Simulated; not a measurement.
# TeCl6, LC-ωPBE: a self-consistent calculation at fixed positions

Program: an electronic-structure code (development build), plane waves with its own PAW datasets. The system is an isolated atom, molecule or cluster in a periodic box.

## Input

Lengths are in Å, energies in eV and positions fractional. Keys for the starting density, mixing and convergence are left out.

```yaml
crystal:
  lattice:
    - [15.37768, 0.0, 0.0]
    - [0.0, 15.29546, 0.0]
    - [0.0, 0.0, 16.657953]
  atoms:
    - { symbol: Te, position: [0.500734867, 0.499372115, 0.499010557] }
    - { symbol: Cl, position: [0.609428067, 0.614455231, 0.523794103] }
    - { symbol: Cl, position: [0.525422036, 0.511521335, 0.354010155] }
    - { symbol: Cl, position: [0.391764582, 0.385544769, 0.4762256] }
    - { symbol: Cl, position: [0.478742389, 0.485074237, 0.645989845] }
    - { symbol: Cl, position: [0.383483365, 0.610157573, 0.492575485] }
    - { symbol: Cl, position: [0.616516635, 0.389318693, 0.506683882] }
kpoints:
  mp_grid: { grid: [1, 1, 1], shift: [0, 0, 0] }
magnetization:
  spin_polarized: false
scf:
  occupations: { method: fermi_dirac }
hamiltonian:
  pseudopotentials: { kind: paw }
  xc: lc_wpbe
basis:
  ecutwfc: 420
```

## Result

- Free energy: -13465.8699 eV per cell, -1923.6957 eV per atom (its zero depends on the PAW datasets)
- Valence electrons: 58
- k-points at the start of the run: 1
- Spin: not polarised

Electrons near each atom are the smooth valence density's integral over a sphere (radii in Å: Te 1.40, Cl 1.28). The spheres may overlap, only waves up to 11 Å⁻¹ are summed, and the values aren't ionic charges.

| Atom | Electrons |
|---|---|
| Te 1 | 13.82 |
| Cl 2 | 6.13 |
| Cl 3 | 6.13 |
| Cl 4 | 6.14 |
| Cl 5 | 6.12 |
| Cl 6 | 6.12 |
| Cl 7 | 6.13 |

Long-wave Fourier components of the smooth valence density, as its integral over the cell times exp(-iG·r), in electrons:

| h k l | d, Å | Re | Im |
|---|---|---|---|
| 0 0 1 | 16.658 | -51.1 | -0.12 |
| 1 0 0 | 15.378 | -49.7 | 0.29 |
| 0 1 0 | 15.296 | -49.8 | -0.22 |
| 1 0 1 | 11.299 | 43.2 | -0.12 |
| 1 0 -1 | 11.299 | 43.4 | -0.30 |
| 0 1 1 | 11.267 | 43.3 | 0.27 |
| 0 1 -1 | 11.267 | 43.4 | 0.04 |
| 1 1 0 | 10.845 | 43.4 | -0.03 |
| 1 -1 0 | 10.845 | 43.4 | -0.49 |
| 1 1 1 | 9.088 | -37.8 | -0.09 |
| 1 1 -1 | 9.088 | -37.0 | 0.13 |
| 1 -1 1 | 9.088 | -37.4 | 0.29 |
| 1 -1 -1 | 9.088 | -37.1 | 0.43 |
| 0 0 2 | 8.329 | 36.0 | 0.23 |

This state isn't known to be the ground state.
